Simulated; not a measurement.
# ZnS, r2SCAN: a self-consistent calculation at fixed positions

Program: an electronic-structure code (development build), plane waves with its own PAW datasets. The cell matches entry 1100043 of the Crystallography Open Database, at 1.022 times its volume per atom.

## Input

Lengths are in Å, energies in eV and positions fractional. Keys for the starting density, mixing and convergence are left out.

```yaml
crystal:
  lattice:
    - [0.0, 2.72717761, 2.72717761]
    - [2.72717761, 0.0, 2.72717761]
    - [2.72717761, 2.72717761, 0.0]
  atoms:
    - { symbol: Zn, position: [0.0, 0.0, 0.0] }
    - { symbol: S, position: [0.25, 0.25, 0.25] }
kpoints:
  mp_grid: { grid: [6, 6, 6], shift: [0.0, 0.0, 0.0] }
magnetization:
  spin_polarized: false
scf:
  occupations: { method: fermi_dirac }
  lower_state_search: "off"
hamiltonian:
  pseudopotentials: { kind: paw }
  xc: r2scan
basis:
  ecutwfc: 500
```

## Result

- Free energy: -4233.4354 eV per cell, -2116.7177 eV per atom (its zero depends on the PAW datasets)
- Energy extrapolated to zero smearing: -4233.4354 eV per cell
- Valence electrons: 18
- k-points at the start of the run: 16
- Spin: not polarised

Electrons near each atom are the smooth valence density's integral over a sphere (radii in Å: Zn 1.40, S 1.32). The spheres may overlap, only waves up to 11 Å⁻¹ are summed, and the values aren't ionic charges.

| Atom | Electrons |
|---|---|
| Zn 1 | 11.41 |
| S 2 | 5.45 |

Long-wave Fourier components of the smooth valence density, as its integral over the cell times exp(-iG·r), in electrons:

| h k l | d, Å | Re | Im |
|---|---|---|---|
| 0 1 0 | 3.149 | 8.62 | -2.88 |
| 1 0 0 | 3.149 | 8.62 | -2.88 |
| 1 1 1 | 3.149 | 8.62 | 2.88 |
| 0 0 1 | 3.149 | 8.62 | -2.88 |
| 0 1 1 | 2.727 | 5.79 | 0.00 |
| 1 0 1 | 2.727 | 5.79 | 0.00 |
| 1 1 0 | 2.727 | 5.79 | 0.00 |
| 1 2 1 | 1.928 | 6.88 | 0.00 |
| 2 1 1 | 1.928 | 6.88 | 0.00 |
| 0 1 -1 | 1.928 | 6.88 | 0.00 |
| 1 0 -1 | 1.928 | 6.88 | 0.00 |
| 1 1 2 | 1.928 | 6.88 | 0.00 |
| 1 -1 0 | 1.928 | 6.88 | 0.00 |
| 0 1 2 | 1.645 | 5.37 | 0.12 |

This state isn't known to be the ground state.
